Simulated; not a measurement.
# KAsO2, PBE: a self-consistent calculation at fixed positions

Program: an electronic-structure code (development build), plane waves with its own PAW datasets. The cell is a known structure type with other elements put in, then strained and with its atoms displaced. It was generated, and needn't be a real material.

## Input

Lengths are in Å, energies in eV and positions fractional. Keys for the starting density, mixing and convergence are left out.

```yaml
crystal:
  lattice:
    - [3.415836, 0.014584, -0.092931]
    - [-1.695288, 2.980281, 0.076893]
    - [-1.860352, 1.047788, 5.993565]
  atoms:
    - { symbol: K, position: [0.917311, 0.945018, 0.027823] }
    - { symbol: As, position: [0.588916, 0.560502, 0.501934] }
    - { symbol: O, position: [0.246893, 0.733966, 0.724381] }
    - { symbol: O, position: [0.728856, 0.246993, 0.256298] }
kpoints:
  mp_grid: { grid: [6, 6, 3], shift: [0.0, 0.0, 0.0] }
magnetization:
  spin_polarized: false
scf:
  occupations: { method: fermi_dirac, width: 0.0546 }
  lower_state_search: "off"
hamiltonian:
  pseudopotentials: { kind: paw }
  xc: pbe
basis:
  ecutwfc: 420
```

## Result

- Free energy: -7527.0210 eV per cell, -1881.7553 eV per atom (its zero depends on the PAW datasets)
- Energy extrapolated to zero smearing: -7527.0210 eV per cell
- Valence electrons: 36
- k-points at the start of the run: 56
- Spin: not polarised

Electrons near each atom are the smooth valence density's integral over a sphere (radii in Å: K 1.40, As 1.40, O 0.95). The spheres may overlap, only waves up to 11 Å⁻¹ are summed, and the values aren't ionic charges.

| Atom | Electrons |
|---|---|
| K 1 | 8.07 |
| As 2 | 13.47 |
| O 3 | 5.49 |
| O 4 | 5.52 |

Long-wave Fourier components of the smooth valence density, as the integral over the cell of the density times exp(-iG·r), in electrons:

| h k l | d, Å | Re | Im |
|---|---|---|---|
| 0 0 1 | 5.930 | -6.82 | -1.24 |
| 0 0 2 | 2.965 | 5.83 | -2.98 |
| 1 -1 -1 | 2.938 | -3.16 | 3.21 |
| 0 1 0 | 2.936 | -4.70 | 5.17 |
| 1 0 0 | 2.917 | -4.42 | 7.47 |
| 1 0 -1 | 2.853 | 3.36 | -1.96 |
| 0 1 1 | 2.849 | 5.11 | -3.82 |
| 1 -1 0 | 2.755 | 5.42 | -0.97 |
| 1 -1 -2 | 2.526 | 19.8 | -0.01 |
| 0 1 -1 | 2.456 | 19.2 | -1.04 |
| 1 0 1 | 2.432 | 18.5 | -2.14 |
| 1 0 -2 | 2.324 | -2.82 | 6.96 |
| 0 1 2 | 2.311 | -2.11 | 3.50 |
| 1 -1 1 | 2.211 | -4.21 | 1.50 |

This state isn't known to be the ground state.
